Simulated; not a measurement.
# Mn2F4Ag2, revPBE: a self-consistent calculation at fixed positions

Program: an electronic-structure code (development build), plane waves with its own PAW datasets. The cell is a known structure type with other elements put in, at an estimated volume. It was generated, and needn't be a real material.

## Input

Lengths are in Å, energies in eV and positions fractional. Keys for the starting density, mixing and convergence are left out.

```yaml
crystal:
  lattice:
    - [1.59091599, 2.75554659, 0.0]
    - [-1.59091599, 2.75554659, 0.0]
    - [0.0, 0.0, 12.97756161]
  atoms:
    - { symbol: Mn, position: [0.0, 0.0, 0.0] }
    - { symbol: Mn, position: [0.0, 0.0, 0.5] }
    - { symbol: F, position: [0.3333, 0.3334, 0.0833] }
    - { symbol: F, position: [0.6666, 0.6667, 0.5833] }
    - { symbol: F, position: [0.3333, 0.3334, 0.4167] }
    - { symbol: F, position: [0.6667, 0.6667, 0.9167] }
    - { symbol: Ag, position: [0.3333, 0.3334, 0.25] }
    - { symbol: Ag, position: [0.6666, 0.6667, 0.75] }
kpoints:
  mp_grid: { grid: [6, 6, 2], shift: [0.0, 0.0, 0.0] }
magnetization:
  spin_polarized: false
scf:
  occupations: { method: cold, width: 0.0165 }
  lower_state_search: "off"
hamiltonian:
  pseudopotentials: { kind: paw }
  xc: revpbe
basis:
  ecutwfc: 420
```

## Result

- Free energy: -26229.3071 eV per cell, -3278.6634 eV per atom (its zero depends on the PAW datasets)
- Energy extrapolated to zero smearing: -26229.3060 eV per cell
- Valence electrons: 96
- k-points at the start of the run: 40
- Spin: not polarised

Electrons near each atom are the smooth valence density's integral over a sphere (radii in Å: Mn 1.40, F 0.96, Ag 1.40). The spheres may overlap, only waves up to 11 Å⁻¹ are summed, and the values aren't ionic charges.

| Atom | Electrons |
|---|---|
| Mn 1 | 14.33 |
| Mn 2 | 14.33 |
| F 3 | 6.71 |
| F 4 | 6.72 |
| F 5 | 6.72 |
| F 6 | 6.71 |
| Ag 7 | 17.99 |
| Ag 8 | 17.99 |

Long-wave Fourier components of the smooth valence density, as its integral over the cell times exp(-iG·r), in electrons:

| h k l | d, Å | Re | Im |
|---|---|---|---|
| 0 0 2 | 6.489 | 5.93 | 0.00 |
| 0 0 4 | 3.244 | 37.2 | 0.00 |
| 1 0 0 | 2.756 | -2.39 | -0.01 |
| 0 1 0 | 2.756 | -2.39 | 0.01 |
| 1 1 0 | 2.756 | -2.38 | 0.00 |
| 1 0 1 | 2.696 | -28.9 | -0.01 |
| 1 0 -1 | 2.696 | 28.9 | 0.01 |
| 0 1 1 | 2.696 | -28.9 | 0.01 |
| 0 1 -1 | 2.696 | 28.9 | -0.01 |
| 1 1 1 | 2.696 | 28.9 | 0.00 |
| 1 1 -1 | 2.696 | -28.9 | 0.00 |
| 1 0 2 | 2.536 | 24.8 | 0.00 |
| 1 0 -2 | 2.536 | 24.8 | 0.00 |
| 0 1 2 | 2.536 | 24.8 | 0.00 |

This state isn't known to be the ground state.
